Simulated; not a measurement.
# Cl8Cr5Tl, r2SCAN: a self-consistent calculation at fixed positions

Program: an electronic-structure code (development build), plane waves with its own PAW datasets. The cell is a known structure type with other elements put in, at an estimated volume. It was generated, and needn't be a real material.

## Input

Lengths are in Å, energies in eV and positions fractional. Keys for the starting density, mixing and convergence are left out.

```yaml
crystal:
  lattice:
    - [0.0, 3.639919, 0.0]
    - [9.468427, -1.819959, 0.0]
    - [2.297913, 0.0, -8.759128]
  atoms:
    - { symbol: Cl, position: [0.9262, 0.8524, 0.6613] }
    - { symbol: Cl, position: [0.0738, 0.1476, 0.3387] }
    - { symbol: Cr, position: [0.7954, 0.5908, 0.8336] }
    - { symbol: Cr, position: [0.2046, 0.4092, 0.1664] }
    - { symbol: Cl, position: [0.6681, 0.3362, 0.007] }
    - { symbol: Cl, position: [0.3319, 0.6638, 0.993] }
    - { symbol: Cr, position: [0.1571, 0.3142, 0.5181] }
    - { symbol: Cr, position: [0.8429, 0.6858, 0.4819] }
    - { symbol: Cl, position: [0.585, 0.17, 0.6789] }
    - { symbol: Cl, position: [0.415, 0.83, 0.3211] }
    - { symbol: Cl, position: [0.2604, 0.5208, 0.6575] }
    - { symbol: Cl, position: [0.7396, 0.4792, 0.3425] }
    - { symbol: Cr, position: [0.5, 0.0, 0.5] }
    - { symbol: Tl, position: [0.0, 0.0, 0.0] }
kpoints:
  mp_grid: { grid: [5, 2, 2], shift: [0.5, 0.5, 0.5] }
magnetization:
  spin_polarized: false
scf:
  occupations: { method: fermi_dirac }
  lower_state_search: "off"
hamiltonian:
  pseudopotentials: { kind: paw }
  xc: r2scan
basis:
  ecutwfc: 500
```

## Result

- Free energy: -37042.0617 eV per cell, -2645.8616 eV per atom (its zero depends on the PAW datasets)
- Energy extrapolated to zero smearing: -37041.6788 eV per cell
- Valence electrons: 139
- k-points at the start of the run: 10
- Spin: not polarised

Electrons near each atom are the smooth valence density's integral over a sphere (radii in Å: Cl 1.28, Cr 1.40, Tl 1.40). The spheres may overlap, only waves up to 11 Å⁻¹ are summed, and the values aren't ionic charges.

| Atom | Electrons |
|---|---|
| Cl 1 | 6.29 |
| Cl 2 | 6.29 |
| Cr 3 | 13.00 |
| Cr 4 | 13.00 |
| Cl 5 | 6.25 |
| Cl 6 | 6.25 |
| Cr 7 | 13.00 |
| Cr 8 | 13.00 |
| Cl 9 | 6.26 |
| Cl 10 | 6.26 |
| Cl 11 | 6.27 |
| Cl 12 | 6.27 |
| Cr 13 | 13.02 |
| Tl 14 | 11.12 |

Long-wave Fourier components of the smooth valence density, as its integral over the cell times exp(-iG·r), in electrons:

| h k l | d, Å | Re | Im |
|---|---|---|---|
| 0 1 0 | 9.159 | -13.0 | 0.00 |
| 0 0 1 | 8.759 | -20.9 | 0.00 |
| 0 1 1 | 7.327 | -18.3 | 0.00 |
| 0 1 -1 | 5.654 | 1.00 | 0.00 |
| 0 2 0 | 4.579 | 11.3 | 0.00 |
| 0 2 1 | 4.561 | 30.5 | 0.00 |
| 0 1 2 | 4.411 | 0.02 | 0.00 |
| 0 0 2 | 4.380 | 26.7 | 0.00 |
| 0 2 -1 | 3.692 | -5.34 | 0.00 |
| 0 2 2 | 3.663 | 17.2 | 0.00 |
| 0 1 -2 | 3.611 | 26.8 | 0.00 |
| 1 0 0 | 3.570 | 10.3 | 0.00 |
| 1 -1 0 | 3.570 | 10.3 | 0.00 |
| 1 0 1 | 3.365 | -9.57 | 0.00 |

This state isn't known to be the ground state.
